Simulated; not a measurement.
# KAs4O6Br, PBE: a self-consistent calculation at fixed positions

Program: an electronic-structure code (development build), plane waves with its own PAW datasets. The cell is strained, with displaced atoms. It was generated, and needn't be a real material.

## Input

Lengths are in Å, energies in eV and positions fractional. Keys for the starting density, mixing and convergence are left out.

```yaml
crystal:
  lattice:
    - [5.22751, -0.011627, -0.006044]
    - [-2.623824, 4.418935, -0.015173]
    - [-0.010295, -0.035789, 8.896345]
  atoms:
    - { symbol: K, position: [0.923875, 0.989253, 0.484256] }
    - { symbol: As, position: [0.303472, 0.686855, 0.229364] }
    - { symbol: As, position: [0.677287, 0.318538, 0.238346] }
    - { symbol: As, position: [0.29625, 0.612667, 0.809583] }
    - { symbol: As, position: [0.619745, 0.330718, 0.79438] }
    - { symbol: O, position: [0.502705, 0.971207, 0.342625] }
    - { symbol: O, position: [0.495432, 0.491803, 0.313671] }
    - { symbol: O, position: [0.946575, 0.470981, 0.318623] }
    - { symbol: O, position: [0.004997, 0.490973, 0.684212] }
    - { symbol: O, position: [0.507057, 0.506487, 0.692451] }
    - { symbol: O, position: [0.421439, 0.961994, 0.684922] }
    - { symbol: Br, position: [0.019507, 0.009557, 0.991086] }
kpoints:
  mp_grid: { grid: [4, 4, 2], shift: [0.5, 0.0, 0.5] }
magnetization:
  spin_polarized: false
scf:
  occupations: { method: fermi_dirac }
  lower_state_search: "off"
hamiltonian:
  pseudopotentials: { kind: paw }
  xc: pbe
basis:
  ecutwfc: 420
```

## Result

- Free energy: -27144.2823 eV per cell, -2262.0235 eV per atom (its zero depends on the PAW datasets)
- Energy extrapolated to zero smearing: -27144.2823 eV per cell
- Valence electrons: 112
- k-points at the start of the run: 16
- Spin: not polarised

Electrons near each atom are the smooth valence density's integral over a sphere (radii in Å: K 1.40, As 1.40, O 0.95, Br 1.40). The spheres may overlap, only waves up to 11 Å⁻¹ are summed, and the values aren't ionic charges.

| Atom | Electrons |
|---|---|
| K 1 | 7.84 |
| As 2 | 15.43 |
| As 3 | 17.16 |
| As 4 | 15.12 |
| As 5 | 15.34 |
| O 6 | 5.97 |
| O 7 | 5.82 |
| O 8 | 6.42 |
| O 9 | 5.76 |
| O 10 | 5.99 |
| O 11 | 5.67 |
| Br 12 | 6.05 |

Long-wave Fourier components of the smooth valence density, as its integral over the cell times exp(-iG·r), in electrons:

| h k l | d, Å | Re | Im |
|---|---|---|---|
| 0 0 1 | 8.896 | -4.45 | -1.08 |
| 1 -1 0 | 4.507 | -23.9 | -0.45 |
| 1 0 0 | 4.489 | -21.3 | -2.10 |
| 0 0 2 | 4.448 | -51.1 | 12.7 |
| 0 1 0 | 4.413 | -23.9 | -1.57 |
| 1 -1 1 | 4.024 | 0.17 | 6.35 |
| 1 0 -1 | 4.018 | -7.58 | -3.48 |
| 1 -1 -1 | 4.017 | -1.30 | -9.47 |
| 1 0 1 | 3.998 | 4.81 | -7.74 |
| 0 1 -1 | 3.966 | -5.85 | 3.76 |
| 0 1 1 | 3.941 | -3.05 | -5.07 |
| 1 0 -2 | 3.169 | 30.5 | 8.70 |
| 1 -1 2 | 3.169 | 29.2 | 5.00 |
| 1 -1 -2 | 3.162 | 32.6 | 5.85 |

This state isn't known to be the ground state.
